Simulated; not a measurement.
# Gd6Ge10Si, PBE: a self-consistent calculation at fixed positions

Program: an electronic-structure code (development build), plane waves with its own PAW datasets. The cell is a crystal's, with a point defect. It was generated, and needn't be a real material.

## Input

Lengths are in Å, energies in eV and positions fractional. Keys for the starting density, mixing and convergence are left out.

```yaml
crystal:
  lattice:
    - [-5.560694, 0.098209, -0.035107]
    - [2.822179, 0.076328, 6.903144]
    - [2.633018, 8.581159, 0.17547]
  atoms:
    - { symbol: Gd, position: [0.981826, 0.00538, 0.033204] }
    - { symbol: Gd, position: [0.221156, 0.500509, 0.497685] }
    - { symbol: Gd, position: [0.605719, 0.567368, 0.142465] }
    - { symbol: Gd, position: [0.972489, 0.520083, 0.814175] }
    - { symbol: Gd, position: [0.294698, 0.994243, 0.651524] }
    - { symbol: Gd, position: [0.673382, 0.001056, 0.344592] }
    - { symbol: Ge, position: [0.401286, 0.875857, 0.991976] }
    - { symbol: Ge, position: [0.666197, 0.392146, 0.51247] }
    - { symbol: Ge, position: [0.904478, 0.284631, 0.13839] }
    - { symbol: Ge, position: [0.367287, 0.322236, 0.871004] }
    - { symbol: Ge, position: [0.782593, 0.811585, 0.635643] }
    - { symbol: Ge, position: [0.04755, 0.815783, 0.396078] }
    - { symbol: Ge, position: [0.198981, 0.691605, 0.162828] }
    - { symbol: Ge, position: [0.509374, 0.683863, 0.849323] }
    - { symbol: Ge, position: [0.936812, 0.197207, 0.694027] }
    - { symbol: Ge, position: [0.219698, 0.156484, 0.301902] }
    - { symbol: Si, position: [0.622423, 0.142831, 0.935384] }
kpoints:
  mp_grid: { grid: [4, 3, 2], shift: [0.0, 0.5, 0.5] }
magnetization:
  spin_polarized: false
scf:
  occupations: { method: fermi_dirac }
  lower_state_search: "off"
hamiltonian:
  pseudopotentials: { kind: paw }
  xc: pbe
basis:
  ecutwfc: 420
```

## Result

- Free energy: -99540.4133 eV per cell, -5855.3184 eV per atom (its zero depends on the PAW datasets)
- Energy extrapolated to zero smearing: -99538.1449 eV per cell
- Valence electrons: 252
- k-points at the start of the run: 12
- Spin: not polarised

Electrons near each atom are the smooth valence density's integral over a sphere (radii in Å: Gd 1.40, Ge 1.40, Si 1.40). The spheres may overlap, only waves up to 11 Å⁻¹ are summed, and the values aren't ionic charges.

| Atom | Electrons |
|---|---|
| Gd 1 | 16.27 |
| Gd 2 | 15.90 |
| Gd 3 | 16.03 |
| Gd 4 | 16.09 |
| Gd 5 | 16.16 |
| Gd 6 | 15.97 |
| Ge 7 | 13.87 |
| Ge 8 | 13.00 |
| Ge 9 | 13.41 |
| Ge 10 | 13.32 |
| Ge 11 | 13.08 |
| Ge 12 | 13.18 |
| Ge 13 | 13.28 |
| Ge 14 | 13.36 |
| Ge 15 | 13.20 |
| Ge 16 | 13.23 |
| Si 17 | 4.46 |

Long-wave Fourier components of the smooth valence density, as its integral over the cell times exp(-iG·r), in electrons:

| h k l | d, Å | Re | Im |
|---|---|---|---|
| 0 0 1 | 8.622 | 5.06 | 2.18 |
| 0 1 0 | 6.882 | 5.79 | 7.58 |
| 0 1 1 | 5.478 | -0.68 | -4.00 |
| 0 1 -1 | 5.285 | -5.44 | 16.1 |
| 1 -1 0 | 4.985 | 4.18 | 11.0 |
| 1 0 0 | 4.980 | 12.5 | -8.76 |
| 1 -1 -1 | 4.933 | 0.54 | 13.1 |
| 1 0 -1 | 4.856 | -9.19 | 1.21 |
| 0 0 2 | 4.311 | 0.68 | -7.82 |
| 1 0 1 | 3.918 | -8.96 | -7.35 |
| 1 -1 1 | 3.884 | 0.15 | 14.1 |
| 1 -1 -2 | 3.812 | -0.16 | -4.70 |
| 1 0 -2 | 3.743 | -24.3 | 12.9 |
| 0 1 2 | 3.715 | -0.30 | 5.86 |

This state isn't known to be the ground state.
